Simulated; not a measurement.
# Ru2I2PdHg, a composed functional: a self-consistent calculation at fixed positions

Program: an electronic-structure code (development build), plane waves with its own PAW datasets. The cell is a stack of two films. It was generated, and needn't be a real material.

## Input

Lengths are in Å, energies in eV and positions fractional. Keys for the starting density, mixing and convergence are left out.

```yaml
crystal:
  lattice:
    - [3.707827, -0.07866, 0.080468]
    - [-0.111242, 4.834147, -0.090789]
    - [0.191859, -0.153065, 8.833011]
  atoms:
    - { symbol: Ru, position: [0.628795, 0.383102, 0.194106] }
    - { symbol: Ru, position: [0.602273, 0.933209, 0.525273] }
    - { symbol: I, position: [0.194785, 0.912819, 0.194219] }
    - { symbol: I, position: [0.066976, 0.436765, 0.481953] }
    - { symbol: Pd, position: [0.732855, 0.919761, 0.876649] }
    - { symbol: Hg, position: [0.170526, 0.425187, 0.882936] }
kpoints:
  mp_grid: { grid: [5, 4, 2], shift: [0.5, 0.0, 0.0] }
magnetization:
  spin_polarized: false
scf:
  occupations: { method: fermi_dirac, width: 0.0529 }
  lower_state_search: "off"
hamiltonian:
  pseudopotentials: { kind: paw }
  xc: { exchange: b88, correlation: lda }
basis:
  ecutwfc: 420
```

## Result

- Free energy: -48066.2665 eV per cell, -8011.0444 eV per atom (its zero depends on the PAW datasets)
- Energy extrapolated to zero smearing: -48066.2102 eV per cell
- Valence electrons: 104
- k-points at the start of the run: 22
- Spin: not polarised

Electrons near each atom are the smooth valence density's integral over a sphere (radii in Å: Ru 1.40, I 1.40, Pd 1.40, Hg 1.40). The spheres may overlap, only waves up to 11 Å⁻¹ are summed, and the values aren't ionic charges.

| Atom | Electrons |
|---|---|
| Ru 1 | 14.73 |
| Ru 2 | 14.64 |
| I 3 | 15.06 |
| I 4 | 15.03 |
| Pd 5 | 16.99 |
| Hg 6 | 18.49 |

Long-wave Fourier components of the smooth valence density, as its integral over the cell times exp(-iG·r), in electrons:

| h k l | d, Å | Re | Im |
|---|---|---|---|
| 0 0 1 | 8.823 | 6.21 | -3.75 |
| 0 1 0 | 4.829 | -0.10 | -1.76 |
| 0 0 2 | 4.411 | 6.89 | 13.0 |
| 0 1 -1 | 4.299 | 2.90 | -1.78 |
| 0 1 1 | 4.175 | -3.04 | 0.04 |
| 1 0 0 | 3.703 | 3.34 | -0.25 |
| 1 0 1 | 3.467 | -3.92 | 1.74 |
| 1 0 -1 | 3.364 | 5.88 | -6.99 |
| 0 1 -2 | 3.315 | -4.30 | 7.74 |
| 0 1 2 | 3.202 | -1.44 | -6.54 |
| 1 -1 0 | 3.001 | -9.20 | 19.6 |
| 0 0 3 | 2.941 | -49.8 | 29.0 |
| 1 0 2 | 2.897 | 4.96 | 13.5 |
| 1 -1 1 | 2.891 | -20.3 | -0.74 |

This state isn't known to be the ground state.
